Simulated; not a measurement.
# V2, a composed functional +U: a self-consistent calculation at fixed positions

Program: an electronic-structure code (development build), plane waves with its own PAW datasets. The system is an isolated atom, molecule or cluster in a periodic box.

## Input

Lengths are in Å, energies in eV and positions fractional. Keys for the starting density, mixing and convergence are left out.

```yaml
crystal:
  lattice:
    - [13.563015, 0.0, 0.0]
    - [0.0, 13.05691, 0.0]
    - [0.0, 0.0, 10.425695]
  atoms:
    - { symbol: V, position: [0.270114, 0.561632, 0.186331] }
    - { symbol: V, position: [0.392802, 0.739392, 0.355083] }
kpoints:
  mp_grid: { grid: [1, 1, 1], shift: [0.0, 0.0, 0.0] }
magnetization:
  spin_polarized: false
scf:
  occupations: { method: methfessel_paxton, width: 0.2286 }
  lower_state_search: "off"
hamiltonian:
  pseudopotentials: { kind: paw }
  xc: { exchange: r2scan, correlation: pbe }
  hubbard:
    projectors: all-electron-ortho-atomic
    sites: [{ species: V, l: d, u: 5.35, j: 0.81 }]
basis:
  ecutwfc: 500
```

## Result

- Free energy: -5817.9844 eV per cell, -2908.9922 eV per atom (its zero depends on the PAW datasets)
- Energy extrapolated to zero smearing: -5817.9845 eV per cell
- Valence electrons: 26
- k-points at the start of the run: 1
- Spin: not polarised

Electrons near each atom are the smooth valence density's integral over a sphere (radii in Å: V 1.40). The spheres may overlap, only waves up to 11 Å⁻¹ are summed, and the values aren't ionic charges.

| Atom | Electrons |
|---|---|
| V 1 | 11.64 |
| V 2 | 11.64 |

Eigenvalues of the Hubbard occupation matrices (for one spin):

- V 1 3d: 0.00 0.00 0.00 0.97 0.99
- V 2 3d: 0.00 0.00 0.00 0.97 0.99

Long-wave Fourier components of the smooth valence density, as its integral over the cell times exp(-iG·r), in electrons:

| h k l | d, Å | Re | Im |
|---|---|---|---|
| 1 0 0 | 13.563 | -11.5 | -20.5 |
| 0 1 0 | 13.057 | -12.6 | 17.4 |
| 0 0 1 | 10.426 | -2.78 | -21.3 |
| 1 1 0 | 9.406 | 14.6 | 1.66 |
| 1 -1 0 | 9.406 | -10.1 | 21.9 |
| 1 0 1 | 8.266 | -12.0 | 8.96 |
| 1 0 -1 | 8.266 | 22.1 | -8.87 |
| 0 1 1 | 8.147 | 10.1 | 5.45 |
| 0 1 -1 | 8.147 | -17.5 | -16.4 |
| 1 1 1 | 6.984 | -0.05 | -2.76 |
| 1 1 -1 | 6.984 | -5.17 | 20.8 |
| 1 -1 1 | 6.984 | 21.0 | 6.57 |
| 1 -1 -1 | 6.984 | -15.2 | -9.59 |
| 2 0 0 | 6.782 | -8.79 | 14.4 |

A later search on this cell and these settings reached a state 5.9 meV per atom lower, so the state above isn't the ground state.
